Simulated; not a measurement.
# MnO3Ca, r2SCAN +U with spin-orbit coupling: a self-consistent calculation at fixed positions

Program: an electronic-structure code (development build), plane waves with its own PAW datasets. The cell is a known structure type with other elements put in, at an estimated volume. It was generated, and needn't be a real material.

## Input

Lengths are in Å, energies in eV and positions fractional. Keys for the starting density, mixing and convergence are left out.

```yaml
crystal:
  lattice:
    - [3.77453965, 0.0, 0.0]
    - [0.0, 3.77453965, 0.0]
    - [0.0, 0.0, 3.77453965]
  atoms:
    - { symbol: Mn, position: [0.0, 0.0, 0.0] }
    - { symbol: O, position: [0.5, 0.0, 0.0] }
    - { symbol: O, position: [0.0, 0.5, 0.0] }
    - { symbol: O, position: [0.0, 0.0, 0.5] }
    - { symbol: Ca, position: [0.5, 0.5, 0.5] }
kpoints:
  mp_grid: { grid: [5, 5, 5], shift: [0.0, 0.0, 0.0] }
magnetization:
  noncollinear: true
  spin_orbit: true
scf:
  occupations: { method: fermi_dirac }
hamiltonian:
  pseudopotentials: { kind: paw_fr }
  xc: r2scan
  hubbard:
    projectors: all-electron-ortho-atomic
    sites: [{ species: Mn, l: d, u_eff: 7.35 }]
basis:
  ecutwfc: 500
```

## Result

- Free energy: -7426.2762 eV per cell, -1485.2552 eV per atom (its zero depends on the PAW datasets)
- Energy extrapolated to zero smearing: -7426.1842 eV per cell
- Valence electrons: 43
- k-points at the start of the run: 10
- Spin: spinor wavefunctions, with every site's spin moment under 0.01 μB

Electrons near each atom are the smooth valence density's integral over a sphere (radii in Å: Mn 1.40, O 0.95, Ca 1.40). The spheres may overlap, only waves up to 11 Å⁻¹ are summed, and the values aren't ionic charges.

| Atom | Electrons |
|---|---|
| Mn 1 | 16.00 |
| O 2 | 5.74 |
| O 3 | 5.74 |
| O 4 | 5.74 |
| Ca 5 | 8.37 |

Eigenvalues of the Hubbard occupation matrices (spin and orbital together):

- Mn 1 3d: 0.13 0.13 0.26 0.26 0.26 0.26 0.95 0.95 0.95 0.95

Long-wave Fourier components of the smooth valence density, as its integral over the cell times exp(-iG·r), in electrons:

| h k l | d, Å | Re | Im |
|---|---|---|---|
| 0 0 1 | 3.775 | 9.92 | 0.00 |
| 0 1 0 | 3.775 | 9.92 | 0.00 |
| 1 0 0 | 3.775 | 9.92 | 0.00 |
| 0 1 1 | 2.669 | 10.3 | 0.00 |
| 0 1 -1 | 2.669 | 10.3 | 0.00 |
| 1 0 1 | 2.669 | 10.3 | 0.00 |
| 1 0 -1 | 2.669 | 10.3 | 0.00 |
| 1 1 0 | 2.669 | 10.3 | 0.00 |
| 1 -1 0 | 2.669 | 10.3 | 0.00 |
| 1 1 1 | 2.179 | -6.13 | 0.00 |
| 1 1 -1 | 2.179 | -6.13 | 0.00 |
| 1 -1 1 | 2.179 | -6.13 | 0.00 |
| 1 -1 -1 | 2.179 | -6.13 | 0.00 |
| 0 0 2 | 1.887 | 18.6 | 0.00 |

A later search on this cell and these settings reached a lower state, so the state above isn't the ground state.
